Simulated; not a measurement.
# O6Ba2SbMn, PBE: a self-consistent calculation at fixed positions

Program: an electronic-structure code (development build), plane waves with its own PAW datasets. The cell is a known structure type with other elements put in, then strained and with its atoms displaced. It was generated, and needn't be a real material.

## Input

Lengths are in Å, energies in eV and positions fractional. Keys for the starting density, mixing and convergence are left out.

```yaml
crystal:
  lattice:
    - [0.004888, 4.204099, 4.193956]
    - [4.220589, 0.000196, 4.198648]
    - [4.234012, 4.222214, -0.013227]
  atoms:
    - { symbol: O, position: [0.757621, 0.208601, 0.264462] }
    - { symbol: O, position: [0.244487, 0.729249, 0.267993] }
    - { symbol: O, position: [0.260406, 0.73837, 0.739117] }
    - { symbol: O, position: [0.714329, 0.273672, 0.706874] }
    - { symbol: O, position: [0.286622, 0.239702, 0.773762] }
    - { symbol: O, position: [0.753706, 0.741859, 0.228051] }
    - { symbol: Ba, position: [0.204668, 0.310438, 0.239636] }
    - { symbol: Ba, position: [0.752317, 0.722441, 0.795513] }
    - { symbol: Sb, position: [0.497162, 0.519063, 0.442598] }
    - { symbol: Mn, position: [0.032054, 0.971906, 0.964351] }
kpoints:
  mp_grid: { grid: [4, 4, 4], shift: [0.0, 0.0, 0.5] }
magnetization:
  spin_polarized: false
scf:
  occupations: { method: fermi_dirac }
  lower_state_search: "off"
hamiltonian:
  pseudopotentials: { kind: paw }
  xc: pbe
basis:
  ecutwfc: 420
```

## Result

- Free energy: -25688.6046 eV per cell, -2568.8605 eV per atom (its zero depends on the PAW datasets)
- Energy extrapolated to zero smearing: -25688.4266 eV per cell
- Valence electrons: 86
- k-points at the start of the run: 32
- Spin: not polarised

Electrons near each atom are the smooth valence density's integral over a sphere (radii in Å: O 0.95, Ba 1.40, Sb 1.40, Mn 1.40). The spheres may overlap, only waves up to 11 Å⁻¹ are summed, and the values aren't ionic charges.

| Atom | Electrons |
|---|---|
| O 1 | 5.58 |
| O 2 | 5.77 |
| O 3 | 5.62 |
| O 4 | 5.59 |
| O 5 | 5.57 |
| O 6 | 5.67 |
| Ba 7 | 7.40 |
| Ba 8 | 7.38 |
| Sb 9 | 13.81 |
| Mn 10 | 14.26 |

Long-wave Fourier components of the smooth valence density, as its integral over the cell times exp(-iG·r), in electrons:

| h k l | d, Å | Re | Im |
|---|---|---|---|
| 0 0 1 | 4.883 | 2.27 | -1.68 |
| 1 1 1 | 4.862 | -3.39 | -0.50 |
| 0 1 0 | 4.862 | -2.95 | 3.99 |
| 1 0 0 | 4.855 | 0.39 | -2.36 |
| 0 1 1 | 4.225 | 21.3 | 9.32 |
| 1 0 1 | 4.213 | 22.3 | -0.18 |
| 1 1 0 | 4.203 | 22.2 | 1.39 |
| 1 1 2 | 2.990 | 14.1 | 4.28 |
| 1 0 -1 | 2.983 | 15.1 | -3.61 |
| 0 1 -1 | 2.982 | 15.3 | -2.73 |
| 1 -1 0 | 2.977 | 15.4 | -2.01 |
| 1 2 1 | 2.977 | 16.0 | 3.26 |
| 2 1 1 | 2.969 | 17.5 | 1.94 |
| 0 1 2 | 2.551 | 1.73 | 1.04 |

This state isn't known to be the ground state.
